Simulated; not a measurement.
# Pb6La2, PBE with spin-orbit coupling: a self-consistent calculation at fixed positions

Program: an electronic-structure code (development build), plane waves with its own PAW datasets. The cell is strained, with displaced atoms. It was generated, and needn't be a real material.

## Input

Lengths are in Å, energies in eV and positions fractional. Keys for the starting density, mixing and convergence are left out.

```yaml
crystal:
  lattice:
    - [4.74086, 0.046799, -4.921738]
    - [0.052376, 4.722983, 0.005577]
    - [4.742244, 0.057952, 4.923121]
  atoms:
    - { symbol: Pb, position: [0.231329, 0.494288, 0.735063] }
    - { symbol: Pb, position: [0.75817, 0.443245, 0.221153] }
    - { symbol: Pb, position: [0.002226, 0.023302, 0.488902] }
    - { symbol: Pb, position: [0.477364, 0.00645, 0.001618] }
    - { symbol: Pb, position: [0.221232, 0.558088, 0.236628] }
    - { symbol: Pb, position: [0.730211, 0.525108, 0.731948] }
    - { symbol: La, position: [0.998158, 0.975626, 0.996397] }
    - { symbol: La, position: [0.504177, 0.981416, 0.484463] }
kpoints:
  mp_grid: { grid: [3, 4, 3], shift: [0.5, 0.0, 0.5] }
magnetization:
  noncollinear: true
  spin_orbit: true
scf:
  occupations: { method: cold, width: 0.0197 }
hamiltonian:
  pseudopotentials: { kind: paw_fr }
  xc: pbe
basis:
  ecutwfc: 420
```

## Result

- Free energy: -84183.7464 eV per cell, -10522.9683 eV per atom (its zero depends on the PAW datasets)
- Energy extrapolated to zero smearing: -84183.7465 eV per cell
- Valence electrons: 106
- k-points at the start of the run: 19
- Spin: spinor wavefunctions, with every site's spin moment under 0.01 μB

Electrons near each atom are the smooth valence density's integral over a sphere (radii in Å: Pb 1.40, La 1.40). The spheres may overlap, only waves up to 11 Å⁻¹ are summed, and the values aren't ionic charges.

| Atom | Electrons |
|---|---|
| Pb 1 | 12.14 |
| Pb 2 | 12.17 |
| Pb 3 | 12.17 |
| Pb 4 | 12.15 |
| Pb 5 | 12.21 |
| Pb 6 | 12.15 |
| La 7 | 8.33 |
| La 8 | 8.27 |

Long-wave Fourier components of the smooth valence density, as its integral over the cell times exp(-iG·r), in electrons:

| h k l | d, Å | Re | Im |
|---|---|---|---|
| 0 0 1 | 6.830 | 0.79 | -1.52 |
| 1 0 0 | 6.828 | 2.86 | -1.39 |
| 1 0 -1 | 4.922 | -6.79 | 1.68 |
| 1 0 1 | 4.741 | -6.80 | -2.94 |
| 0 1 0 | 4.722 | -5.94 | 1.29 |
| 0 1 1 | 3.917 | -1.34 | -1.59 |
| 1 1 0 | 3.910 | 2.71 | -1.86 |
| 1 -1 0 | 3.858 | -6.64 | -0.72 |
| 0 1 -1 | 3.853 | 0.79 | 3.07 |
| 0 0 2 | 3.415 | -6.48 | -5.80 |
| 2 0 0 | 3.414 | -6.60 | -4.22 |
| 1 -1 -1 | 3.412 | -7.81 | -14.1 |
| 1 1 -1 | 3.404 | -6.81 | 6.70 |
| 1 1 1 | 3.383 | -6.28 | -4.39 |

This state isn't known to be the ground state.
